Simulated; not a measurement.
# O2, PBE: a self-consistent calculation at fixed positions

Program: an electronic-structure code (development build), plane waves with its own PAW datasets. The system is an isolated atom, molecule or cluster in a periodic box.

## Input

Lengths are in Å, energies in eV and positions fractional. Keys for the starting density, mixing and convergence are left out.

```yaml
crystal:
  lattice:
    - [11.038258, 0.0, 0.0]
    - [0.0, 11.884835, 0.0]
    - [0.0, 0.0, 12.32805]
  atoms:
    - { symbol: O, position: [0.688377, 0.126863, 0.377328] }
    - { symbol: O, position: [0.694307, 0.145151, 0.491052] }
kpoints:
  mp_grid: { grid: [1, 1, 1], shift: [0.0, 0.0, 0.0] }
magnetization:
  spin_polarized: false
scf:
  occupations: { method: fermi_dirac, width: 0.0112 }
  lower_state_search: "off"
hamiltonian:
  pseudopotentials: { kind: paw }
  xc: pbe
basis:
  ecutwfc: 420
```

## Result

- Free energy: -1127.9214 eV per cell, -563.9607 eV per atom (its zero depends on the PAW datasets)
- Energy extrapolated to zero smearing: -1127.9058 eV per cell
- Valence electrons: 12
- k-points at the start of the run: 1
- Spin: not polarised

Electrons near each atom are the smooth valence density's integral over a sphere (radii in Å: O 0.95). The spheres may overlap, only waves up to 11 Å⁻¹ are summed, and the values aren't ionic charges.

| Atom | Electrons |
|---|---|
| O 1 | 5.38 |
| O 2 | 5.38 |

Long-wave Fourier components of the smooth valence density, as its integral over the cell times exp(-iG·r), in electrons:

| h k l | d, Å | Re | Im |
|---|---|---|---|
| 0 0 1 | 12.328 | -10.1 | -4.41 |
| 0 1 0 | 11.885 | 7.67 | -8.81 |
| 1 0 0 | 11.038 | -4.20 | 10.9 |
| 0 1 1 | 8.556 | -9.47 | 4.47 |
| 0 1 -1 | 8.556 | -3.26 | 10.4 |
| 1 0 1 | 8.223 | 7.47 | -7.52 |
| 1 0 -1 | 8.223 | -0.48 | -10.7 |
| 1 1 0 | 8.088 | 5.29 | 10.0 |
| 1 -1 0 | 8.088 | -10.7 | 3.87 |
| 1 1 1 | 6.763 | -0.73 | -10.1 |
| 1 1 -1 | 6.763 | -8.36 | -6.65 |
| 1 -1 1 | 6.763 | 10.5 | 0.69 |
| 1 -1 -1 | 6.763 | 7.43 | -7.08 |
| 0 0 2 | 6.164 | 5.61 | 6.09 |

This state isn't known to be the ground state.
